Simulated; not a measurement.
# Bi2Co2, r2SCAN with spin-orbit coupling: a self-consistent calculation at fixed positions

Program: an electronic-structure code (development build), plane waves with its own PAW datasets. The cell is a known structure type with other elements put in, at an estimated volume. It was generated, and needn't be a real material.

## Input

Lengths are in Å, energies in eV and positions fractional. Keys for the starting density, mixing and convergence are left out.

```yaml
crystal:
  lattice:
    - [2.250679, 3.898288, 0.0]
    - [-2.250679, 3.898288, 0.0]
    - [0.0, 0.0, 7.256668]
  atoms:
    - { symbol: Bi, position: [0.3333, 0.3334, 0.382] }
    - { symbol: Bi, position: [0.6666, 0.6667, 0.882] }
    - { symbol: Co, position: [0.3333, 0.3334, 0.0], spin: 3, spin_axis: [0.0, 0.0, 1.0] }
    - { symbol: Co, position: [0.6666, 0.6667, 0.5], spin: 3, spin_axis: [0.0, 0.0, 1.0] }
kpoints:
  mp_grid: { grid: [5, 5, 3], shift: [0.0, 0.0, 0.0] }
magnetization:
  noncollinear: true
  spin_orbit: true
scf:
  occupations: { method: fermi_dirac, width: 0.0603 }
hamiltonian:
  pseudopotentials: { kind: paw_fr }
  xc: r2scan
basis:
  ecutwfc: 500
```

## Result

- Free energy: -35011.6548 eV per cell, -8752.9137 eV per atom (its zero depends on the PAW datasets)
- Energy extrapolated to zero smearing: -35011.6458 eV per cell
- Valence electrons: 64
- k-points at the start of the run: 22
- Spin: spinor wavefunctions
- Total spin moment of the cell: about (0.0, 0.0, 4.1) μB

Electrons near each atom are the smooth valence density's integral over a sphere (radii in Å: Bi 1.40, Co 1.39). The spheres may overlap, only waves up to 11 Å⁻¹ are summed, and the values aren't ionic charges. The spin moments are the program's own, under a smooth weight round each atom that overlaps its neighbours', so an atom can show some of a neighbour's spin and they needn't add up to the total.

| Atom | Electrons | Spin moment (x, y, z), μB |
|---|---|---|
| Bi 1 | 12.93 | 0.00, 0.00, -0.09 |
| Bi 2 | 12.93 | 0.00, 0.00, -0.09 |
| Co 3 | 16.10 | 0.00, 0.00, 2.07 |
| Co 4 | 16.10 | 0.00, 0.00, 2.07 |

Long-wave Fourier components of the smooth valence density, as its integral over the cell times exp(-iG·r), in electrons:

| h k l | d, Å | Re | Im |
|---|---|---|---|
| 0 1 0 | 3.898 | -24.0 | 0.01 |
| 1 0 0 | 3.898 | -24.0 | -0.01 |
| 1 1 0 | 3.898 | -23.9 | 0.00 |
| 0 0 2 | 3.628 | 28.8 | 18.9 |
| 0 1 1 | 3.434 | -10.6 | -11.5 |
| 0 1 -1 | 3.434 | 10.6 | -11.5 |
| 1 0 1 | 3.434 | -10.6 | -11.5 |
| 1 0 -1 | 3.434 | 10.6 | -11.5 |
| 1 1 1 | 3.434 | 10.6 | 11.5 |
| 1 1 -1 | 3.434 | -10.6 | 11.5 |
| 0 1 2 | 2.656 | -12.3 | -6.79 |
| 0 1 -2 | 2.656 | -12.3 | 6.79 |
| 1 0 2 | 2.656 | -12.3 | -6.79 |
| 1 0 -2 | 2.656 | -12.3 | 6.79 |

This state isn't known to be the ground state.
